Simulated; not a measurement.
# Al2F2O8, a composed functional: a self-consistent calculation at fixed positions

Program: an electronic-structure code (development build), plane waves with its own PAW datasets. The cell is a known structure type with other elements put in, at an estimated volume, with no exact symmetry. It was generated, and needn't be a real material.

## Input

Lengths are in Å, energies in eV and positions fractional. Keys for the starting density, mixing and convergence are left out.

```yaml
crystal:
  lattice:
    - [4.70843872, -0.01216307, 0.03500617]
    - [-2.33567845, 4.26383339, 0.05018809]
    - [0.05720088, 0.1269672, 8.0746742]
  atoms:
    - { symbol: Al, position: [0.353395, 0.633276, 0.062705] }
    - { symbol: Al, position: [0.630595, 0.353371, 0.566256] }
    - { symbol: F, position: [0.322316, 0.704686, 0.439449] }
    - { symbol: F, position: [0.679004, 0.286104, 0.934823] }
    - { symbol: O, position: [0.339658, 0.670576, 0.259927] }
    - { symbol: O, position: [0.668625, 0.328632, 0.764046] }
    - { symbol: O, position: [0.53401, 0.970264, 0.974712] }
    - { symbol: O, position: [0.455012, 0.016734, 0.477413] }
    - { symbol: O, position: [0.999048, 0.448476, 0.988946] }
    - { symbol: O, position: [0.986171, 0.549536, 0.484636] }
    - { symbol: O, position: [0.532577, 0.435376, 0.027391] }
    - { symbol: O, position: [0.465961, 0.553816, 0.525462] }
kpoints:
  mp_grid: { grid: [5, 4, 3], shift: [0.0, 0.5, 0.5] }
magnetization:
  spin_polarized: false
scf:
  occupations: { method: fermi_dirac, width: 0.0973 }
  lower_state_search: "off"
hamiltonian:
  pseudopotentials: { kind: paw }
  xc: { exchange: r2scan, correlation: pbe }
basis:
  ecutwfc: 500
```

## Result

- Free energy: -7198.4091 eV per cell, -599.8674 eV per atom (its zero depends on the PAW datasets)
- Energy extrapolated to zero smearing: -7198.4058 eV per cell
- Valence electrons: 68
- k-points at the start of the run: 30
- Spin: not polarised

Electrons near each atom are the smooth valence density's integral over a sphere (radii in Å: Al 1.40, F 0.96, O 0.95). The spheres may overlap, only waves up to 11 Å⁻¹ are summed, and the values aren't ionic charges.

| Atom | Electrons |
|---|---|
| Al 1 | 6.63 |
| Al 2 | 6.59 |
| F 3 | 7.19 |
| F 4 | 7.27 |
| O 5 | 5.84 |
| O 6 | 5.93 |
| O 7 | 5.97 |
| O 8 | 5.93 |
| O 9 | 5.92 |
| O 10 | 5.88 |
| O 11 | 5.89 |
| O 12 | 5.96 |

Long-wave Fourier components of the smooth valence density, as its integral over the cell times exp(-iG·r), in electrons:

| h k l | d, Å | Re | Im |
|---|---|---|---|
| 0 0 1 | 8.071 | 0.12 | 0.02 |
| 0 1 0 | 4.256 | -18.6 | -0.08 |
| 1 0 0 | 4.122 | -21.2 | 0.18 |
| 1 -1 0 | 4.117 | -24.6 | -0.15 |
| 0 0 2 | 4.035 | 28.4 | 9.18 |
| 0 1 1 | 3.815 | 13.0 | -13.8 |
| 0 1 -1 | 3.717 | -12.3 | -14.4 |
| 1 0 1 | 3.713 | -12.7 | 12.2 |
| 1 -1 -1 | 3.672 | -10.5 | -3.14 |
| 1 -1 1 | 3.664 | 9.41 | -3.95 |
| 1 0 -1 | 3.630 | 12.5 | 12.1 |
| 0 1 2 | 2.976 | -5.49 | 2.13 |
| 1 0 2 | 2.925 | -6.62 | -1.63 |
| 1 -1 -2 | 2.886 | -9.33 | 11.3 |

This state isn't known to be the ground state.
